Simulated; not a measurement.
# F2Si2O2V, PBE with spin-orbit coupling: a self-consistent calculation at fixed positions

Program: an electronic-structure code (development build), plane waves with its own PAW datasets. The cell is a known structure type with other elements put in, at an estimated volume. It was generated, and needn't be a real material.

## Input

Lengths are in Å, energies in eV and positions fractional. Keys for the starting density, mixing and convergence are left out.

```yaml
crystal:
  lattice:
    - [0.0, 3.610679, 0.0]
    - [3.610679, 0.0, 0.0]
    - [1.805339, 1.805339, -6.125324]
  atoms:
    - { symbol: F, position: [0.75, 0.25, 0.5] }
    - { symbol: F, position: [0.25, 0.75, 0.5] }
    - { symbol: Si, position: [0.3652, 0.3652, 0.2696] }
    - { symbol: Si, position: [0.6348, 0.6348, 0.7304] }
    - { symbol: O, position: [0.5, 0.0, 0.0] }
    - { symbol: O, position: [0.0, 0.5, 0.0] }
    - { symbol: V, position: [0.0, 0.0, 0.0], spin: 2, spin_axis: [0.27205, 0.27205, -0.92303] }
kpoints:
  mp_grid: { grid: [5, 5, 3], shift: [0.5, 0.5, 0.0] }
magnetization:
  noncollinear: true
  spin_orbit: true
scf:
  occupations: { method: fermi_dirac, width: 0.0141 }
hamiltonian:
  pseudopotentials: { kind: paw_fr }
  xc: pbe
basis:
  ecutwfc: 420
```

## Result

- Free energy: -6932.3861 eV per cell, -990.3409 eV per atom (its zero depends on the PAW datasets)
- Energy extrapolated to zero smearing: -6932.3856 eV per cell
- Valence electrons: 47
- k-points at the start of the run: 24
- Spin: spinor wavefunctions
- Total spin moment of the cell: about (0.2, 0.2, -0.6) μB

Electrons near each atom are the smooth valence density's integral over a sphere (radii in Å: F 0.96, Si 1.40, O 0.95, V 1.40). The spheres may overlap, only waves up to 11 Å⁻¹ are summed, and the values aren't ionic charges. The spin moments are the program's own, under a smooth weight round each atom that overlaps its neighbours', so an atom can show some of a neighbour's spin and they needn't add up to the total.

| Atom | Electrons | Spin moment (x, y, z), μB |
|---|---|---|
| F 1 | 6.68 | 0.00, 0.00, 0.00 |
| F 2 | 6.68 | 0.00, 0.00, 0.00 |
| Si 3 | 2.81 | 0.00, 0.00, 0.01 |
| Si 4 | 2.81 | 0.00, 0.00, 0.01 |
| O 5 | 5.81 | 0.02, 0.02, -0.08 |
| O 6 | 5.81 | 0.02, 0.02, -0.08 |
| V 7 | 14.00 | 0.15, 0.15, -0.50 |

Long-wave Fourier components of the smooth valence density, as its integral over the cell times exp(-iG·r), in electrons:

| h k l | d, Å | Re | Im |
|---|---|---|---|
| 0 0 1 | 6.125 | 8.72 | 0.00 |
| 0 1 0 | 3.463 | 7.32 | 0.00 |
| 1 0 0 | 3.463 | 7.32 | 0.00 |
| 0 1 1 | 3.463 | 7.32 | 0.00 |
| 1 0 1 | 3.463 | 7.32 | 0.00 |
| 0 0 2 | 3.063 | 26.3 | 0.00 |
| 0 1 -1 | 2.705 | 8.76 | 0.00 |
| 1 0 -1 | 2.705 | 8.76 | 0.00 |
| 0 1 2 | 2.705 | 8.77 | 0.00 |
| 1 0 2 | 2.705 | 8.77 | 0.00 |
| 1 -1 0 | 2.553 | -9.39 | 0.00 |
| 1 1 1 | 2.553 | -9.38 | 0.00 |
| 1 1 0 | 2.357 | 8.75 | 0.00 |
| 1 -1 1 | 2.357 | 8.75 | 0.00 |

This state isn't known to be the ground state.
